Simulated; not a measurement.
# Sn3Lu3Rh3Li12Br6, r2SCAN +U: a self-consistent calculation at fixed positions

Program: an electronic-structure code (development build), plane waves with its own PAW datasets. The cell is a stack of two films. It was generated, and needn't be a real material.

## Input

Lengths are in Å, energies in eV and positions fractional. Keys for the starting density, mixing and convergence are left out.

```yaml
crystal:
  lattice:
    - [4.368035, -0.002383, -7.2e-05]
    - [2.186081, -3.790727, -0.001081]
    - [-0.000546, 0.009209, 33.357668]
  atoms:
    - { symbol: Sn, position: [0.108886, 0.114626, 0.032345] }
    - { symbol: Sn, position: [0.727544, 0.82305, 0.136572] }
    - { symbol: Sn, position: [0.449122, 0.440349, 0.231217] }
    - { symbol: Lu, position: [0.334882, 0.50829, 0.08115] }
    - { symbol: Lu, position: [0.045093, 0.122609, 0.18892] }
    - { symbol: Lu, position: [0.695694, 0.79314, 0.290779] }
    - { symbol: Rh, position: [0.728932, 0.754184, 0.053669] }
    - { symbol: Rh, position: [0.327853, 0.454135, 0.157935] }
    - { symbol: Rh, position: [0.060623, 0.111808, 0.264666] }
    - { symbol: Li, position: [0.034296, 0.68265, 0.420614] }
    - { symbol: Li, position: [0.397681, 0.956884, 0.524594] }
    - { symbol: Li, position: [0.724322, 0.248729, 0.630482] }
    - { symbol: Li, position: [0.029698, 0.646991, 0.738155] }
    - { symbol: Li, position: [0.400858, 0.01777, 0.84899] }
    - { symbol: Li, position: [0.684486, 0.345799, 0.955113] }
    - { symbol: Li, position: [0.385646, 0.896549, 0.369418] }
    - { symbol: Li, position: [0.748265, 0.333568, 0.474592] }
    - { symbol: Li, position: [0.033765, 0.601598, 0.581232] }
    - { symbol: Li, position: [0.335034, 0.991648, 0.680254] }
    - { symbol: Li, position: [0.721734, 0.301721, 0.795149] }
    - { symbol: Li, position: [0.004979, 0.615415, 0.903194] }
    - { symbol: Br, position: [0.681598, 0.370618, 0.383705] }
    - { symbol: Br, position: [0.039169, 0.66183, 0.500062] }
    - { symbol: Br, position: [0.366004, 0.023556, 0.60418] }
    - { symbol: Br, position: [0.634628, 0.256186, 0.711989] }
    - { symbol: Br, position: [0.997148, 0.614979, 0.815457] }
    - { symbol: Br, position: [0.31043, 0.994941, 0.921296] }
kpoints:
  mp_grid: { grid: [5, 5, 1], shift: [0.0, 0.5, 0.5] }
magnetization:
  spin_polarized: false
scf:
  occupations: { method: fermi_dirac }
  lower_state_search: "off"
hamiltonian:
  pseudopotentials: { kind: paw }
  xc: r2scan
  hubbard:
    projectors: all-electron-ortho-atomic
    sites: [{ species: Rh, l: d, u_eff: 2.86 }]
basis:
  ecutwfc: 500
```

## Result

- Free energy: -100820.3264 eV per cell, -3734.0862 eV per atom (its zero depends on the PAW datasets)
- Energy extrapolated to zero smearing: -100820.1019 eV per cell
- Valence electrons: 246
- k-points at the start of the run: 13
- Spin: not polarised

Electrons near each atom are the smooth valence density's integral over a sphere (radii in Å: Sn 1.40, Lu 1.40, Rh 1.40, Li 1.40, Br 1.40). The spheres may overlap, only waves up to 11 Å⁻¹ are summed, and the values aren't ionic charges.

| Atom | Electrons |
|---|---|
| Sn 1 | 12.51 |
| Sn 2 | 12.66 |
| Sn 3 | 12.66 |
| Lu 4 | 23.27 |
| Lu 5 | 23.31 |
| Lu 6 | 22.97 |
| Rh 7 | 16.74 |
| Rh 8 | 17.02 |
| Rh 9 | 16.74 |
| Li 10 | 2.51 |
| Li 11 | 2.63 |
| Li 12 | 2.69 |
| Li 13 | 2.70 |
| Li 14 | 2.71 |
| Li 15 | 2.45 |
| Li 16 | 3.07 |
| Li 17 | 2.58 |
| Li 18 | 2.73 |
| Li 19 | 2.68 |
| Li 20 | 2.71 |
| Li 21 | 2.63 |
| Br 22 | 6.17 |
| Br 23 | 6.17 |
| Br 24 | 6.20 |
| Br 25 | 6.17 |
| Br 26 | 6.18 |
| Br 27 | 6.17 |

Eigenvalues of the Hubbard occupation matrices (for one spin):

- Rh 7 4d: 0.83 0.85 0.86 0.88 0.90
- Rh 8 4d: 0.84 0.85 0.87 0.87 0.88
- Rh 9 4d: 0.84 0.85 0.87 0.88 0.89

Long-wave Fourier components of the smooth valence density, as its integral over the cell times exp(-iG·r), in electrons:

| h k l | d, Å | Re | Im |
|---|---|---|---|
| 0 0 1 | 33.358 | 53.7 | -93.7 |
| 0 0 2 | 16.679 | -33.2 | -57.3 |
| 0 0 3 | 11.119 | -15.0 | 0.38 |
| 0 0 4 | 8.339 | 10.4 | -20.6 |
| 0 0 5 | 6.671 | -14.6 | -28.9 |
| 0 0 6 | 5.560 | -15.9 | -7.03 |
| 0 0 7 | 4.765 | -3.36 | -17.5 |
| 0 0 8 | 4.170 | -27.8 | -31.9 |
| 0 1 0 | 3.789 | -0.30 | 4.59 |
| 1 1 0 | 3.786 | -5.81 | -2.33 |
| 1 0 0 | 3.783 | 3.39 | -6.79 |
| 0 1 -1 | 3.765 | -12.8 | 1.26 |
| 0 1 1 | 3.765 | -7.13 | -1.24 |
| 1 1 -1 | 3.762 | 8.77 | 11.5 |

This state isn't known to be the ground state.
